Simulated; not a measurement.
# Cu4MnGa2, r2SCAN: a self-consistent calculation at fixed positions

Program: an electronic-structure code (development build), plane waves with its own PAW datasets. The cell is a known structure type with other elements put in, at an estimated volume. It was generated, and needn't be a real material.

## Input

Lengths are in Å, energies in eV and positions fractional. Keys for the starting density, mixing and convergence are left out.

```yaml
crystal:
  lattice:
    - [0.0, 5.0257, 0.0]
    - [5.0257, 0.0, 0.0]
    - [2.51285, 2.51285, -4.763613]
  atoms:
    - { symbol: Cu, position: [0.382, 0.361, 0.766] }
    - { symbol: Cu, position: [0.639, 0.148, 0.234] }
    - { symbol: Cu, position: [0.852, 0.873, 0.766] }
    - { symbol: Cu, position: [0.127, 0.618, 0.234] }
    - { symbol: Mn, position: [0.25, 0.75, 0.5] }
    - { symbol: Ga, position: [0.75, 0.25, 0.5] }
    - { symbol: Ga, position: [0.0, 0.0, 0.0] }
kpoints:
  mp_grid: { grid: [4, 4, 4], shift: [0.0, 0.0, 0.5] }
magnetization:
  spin_polarized: false
scf:
  occupations: { method: fermi_dirac, width: 0.0447 }
  lower_state_search: "off"
hamiltonian:
  pseudopotentials: { kind: paw }
  xc: r2scan
basis:
  ecutwfc: 500
```

## Result

- Free energy: -37999.3360 eV per cell, -5428.4766 eV per atom (its zero depends on the PAW datasets)
- Energy extrapolated to zero smearing: -37999.3081 eV per cell
- Valence electrons: 117
- k-points at the start of the run: 12
- Spin: not polarised

Electrons near each atom are the smooth valence density's integral over a sphere (radii in Å: Cu 1.40, Mn 1.40, Ga 1.40). The spheres may overlap, only waves up to 11 Å⁻¹ are summed, and the values aren't ionic charges.

| Atom | Electrons |
|---|---|
| Cu 1 | 18.87 |
| Cu 2 | 18.87 |
| Cu 3 | 18.87 |
| Cu 4 | 18.87 |
| Mn 5 | 14.52 |
| Ga 6 | 12.85 |
| Ga 7 | 12.82 |

Long-wave Fourier components of the smooth valence density, as its integral over the cell times exp(-iG·r), in electrons:

| h k l | d, Å | Re | Im |
|---|---|---|---|
| 0 0 1 | 4.764 | -6.10 | 0.00 |
| 0 1 0 | 4.445 | 9.46 | -1.23 |
| 0 1 1 | 4.445 | 9.46 | 1.23 |
| 1 0 0 | 4.445 | 9.46 | 1.23 |
| 1 0 1 | 4.445 | 9.46 | -1.23 |
| 1 1 1 | 3.554 | -11.6 | 0.00 |
| 1 -1 0 | 3.554 | -11.6 | 0.00 |
| 1 1 0 | 2.848 | 27.6 | 56.2 |
| 1 1 2 | 2.848 | 27.6 | -56.2 |
| 1 -1 1 | 2.848 | 27.6 | 56.2 |
| 1 -1 -1 | 2.848 | 27.6 | -56.2 |
| 0 1 2 | 2.685 | 9.39 | 4.04 |
| 0 1 -1 | 2.685 | 9.39 | -4.04 |
| 1 0 2 | 2.685 | 9.39 | -4.04 |

This state isn't known to be the ground state.
